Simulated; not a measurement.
# YBi4Nb2, a composed functional: a self-consistent calculation at fixed positions

Program: an electronic-structure code (development build), plane waves with its own PAW datasets. The cell is a known structure type with other elements put in, at an estimated volume. It was generated, and needn't be a real material.

## Input

Lengths are in Å, energies in eV and positions fractional. Keys for the starting density, mixing and convergence are left out.

```yaml
crystal:
  lattice:
    - [-3.853357, 3.853357, 3.148362]
    - [3.853357, -3.853357, 3.148362]
    - [3.853357, 3.853357, -3.148362]
  atoms:
    - { symbol: "Y", position: [0.0, 0.0, 0.0] }
    - { symbol: Bi, position: [0.303, 0.303, 0.606] }
    - { symbol: Bi, position: [0.303, 0.697, 0.0] }
    - { symbol: Bi, position: [0.697, 0.697, 0.394] }
    - { symbol: Bi, position: [0.697, 0.303, 0.0] }
    - { symbol: Nb, position: [0.75, 0.25, 0.5] }
    - { symbol: Nb, position: [0.25, 0.75, 0.5] }
kpoints:
  mp_grid: { grid: [4, 4, 4], shift: [0.0, 0.0, 0.0] }
magnetization:
  spin_polarized: false
scf:
  occupations: { method: fermi_dirac }
  lower_state_search: "off"
hamiltonian:
  pseudopotentials: { kind: paw }
  xc: { exchange: { pbe: 0.33, rpbe: 0.67 }, correlation: pbe }
basis:
  ecutwfc: 420
```

## Result

- Free energy: -62592.8533 eV per cell, -8941.8362 eV per atom (its zero depends on the PAW datasets)
- Energy extrapolated to zero smearing: -62592.7113 eV per cell
- Valence electrons: 97
- k-points at the start of the run: 13
- Spin: not polarised

Electrons near each atom are the smooth valence density's integral over a sphere (radii in Å: Y 1.40, Bi 1.40, Nb 1.40). The spheres may overlap, only waves up to 11 Å⁻¹ are summed, and the values aren't ionic charges.

| Atom | Electrons |
|---|---|
| Y 1 | 8.75 |
| Bi 2 | 12.93 |
| Bi 3 | 12.93 |
| Bi 4 | 12.93 |
| Bi 5 | 12.93 |
| Nb 6 | 11.09 |
| Nb 7 | 11.09 |

Long-wave Fourier components of the smooth valence density, as its integral over the cell times exp(-iG·r), in electrons:

| h k l | d, Å | Re | Im |
|---|---|---|---|
| 0 0 1 | 5.449 | -7.41 | 0.00 |
| 1 -1 0 | 5.449 | -7.41 | 0.00 |
| 0 1 0 | 4.876 | -7.11 | 0.00 |
| 0 1 -1 | 4.876 | -7.11 | 0.00 |
| 1 0 0 | 4.876 | -7.11 | 0.00 |
| 1 0 -1 | 4.876 | -7.11 | 0.00 |
| 1 -1 1 | 3.853 | -7.48 | 0.00 |
| 1 -1 -1 | 3.853 | -7.48 | 0.00 |
| 1 1 -1 | 3.148 | 24.7 | 0.00 |
| 0 1 1 | 3.023 | 13.3 | 0.00 |
| 0 1 -2 | 3.023 | 13.3 | 0.00 |
| 1 0 1 | 3.023 | 13.3 | 0.00 |
| 1 0 -2 | 3.023 | 13.3 | 0.00 |
| 1 -2 0 | 3.023 | 13.3 | 0.00 |

This state isn't known to be the ground state.
